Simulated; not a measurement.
# Ru4Si2O8, RPBE: a self-consistent calculation at fixed positions

Program: an electronic-structure code (development build), plane waves with its own PAW datasets. The cell is a known structure type with other elements put in, at an estimated volume. It was generated, and needn't be a real material.

## Input

Lengths are in Å, energies in eV and positions fractional. Keys for the starting density, mixing and convergence are left out.

```yaml
crystal:
  lattice:
    - [0.0, 4.17232472, 4.17232472]
    - [4.17232472, 0.0, 4.17232472]
    - [4.17232472, 4.17232472, 0.0]
  atoms:
    - { symbol: Ru, position: [0.625, 0.625, 0.625] }
    - { symbol: Ru, position: [0.125, 0.625, 0.625] }
    - { symbol: Ru, position: [0.625, 0.625, 0.125] }
    - { symbol: Ru, position: [0.625, 0.125, 0.625] }
    - { symbol: Si, position: [0.0, 0.0, 0.0] }
    - { symbol: Si, position: [0.25, 0.25, 0.25] }
    - { symbol: O, position: [0.3678, 0.3678, 0.3678] }
    - { symbol: O, position: [0.3534, 0.8822, 0.8822] }
    - { symbol: O, position: [0.3678, 0.3678, 0.8966] }
    - { symbol: O, position: [0.8822, 0.3534, 0.8822] }
    - { symbol: O, position: [0.8966, 0.3678, 0.3678] }
    - { symbol: O, position: [0.8822, 0.8822, 0.8822] }
    - { symbol: O, position: [0.3678, 0.8966, 0.3678] }
    - { symbol: O, position: [0.8822, 0.8822, 0.3534] }
kpoints:
  mp_grid: { grid: [4, 4, 4], shift: [0.0, 0.0, 0.0] }
magnetization:
  spin_polarized: false
scf:
  occupations: { method: cold, width: 0.1199 }
  lower_state_search: "off"
hamiltonian:
  pseudopotentials: { kind: paw }
  xc: rpbe
basis:
  ecutwfc: 420
```

## Result

- Free energy: -29367.8433 eV per cell, -2097.7031 eV per atom (its zero depends on the PAW datasets)
- Energy extrapolated to zero smearing: -29367.8256 eV per cell
- Valence electrons: 120
- k-points at the start of the run: 8
- Spin: not polarised

Electrons near each atom are the smooth valence density's integral over a sphere (radii in Å: Ru 1.40, Si 1.40, O 0.95). The spheres may overlap, only waves up to 11 Å⁻¹ are summed, and the values aren't ionic charges.

| Atom | Electrons |
|---|---|
| Ru 1 | 15.26 |
| Ru 2 | 15.26 |
| Ru 3 | 15.26 |
| Ru 4 | 15.26 |
| Si 5 | 6.03 |
| Si 6 | 6.03 |
| O 7 | 5.80 |
| O 8 | 5.80 |
| O 9 | 5.80 |
| O 10 | 5.80 |
| O 11 | 5.80 |
| O 12 | 5.80 |
| O 13 | 5.80 |
| O 14 | 5.80 |

Long-wave Fourier components of the smooth valence density, as its integral over the cell times exp(-iG·r), in electrons:

| h k l | d, Å | Re | Im |
|---|---|---|---|
| 0 0 1 | 4.818 | -14.0 | 14.0 |
| 0 1 0 | 4.818 | -14.0 | 14.0 |
| 1 0 0 | 4.818 | -14.0 | 14.0 |
| 1 1 1 | 4.818 | -14.0 | -14.0 |
| 0 1 -1 | 2.950 | 2.09 | 0.00 |
| 1 0 -1 | 2.950 | 2.09 | 0.00 |
| 1 1 2 | 2.950 | 2.09 | 0.00 |
| 1 2 1 | 2.950 | 2.09 | 0.00 |
| 1 -1 0 | 2.950 | 2.09 | 0.00 |
| 2 1 1 | 2.950 | 2.09 | 0.00 |
| 0 1 2 | 2.516 | 12.4 | 12.4 |
| 0 2 1 | 2.516 | 12.4 | 12.4 |
| 1 0 2 | 2.516 | 12.4 | 12.4 |
| 1 1 -1 | 2.516 | 12.4 | -12.4 |

This state isn't known to be the ground state.
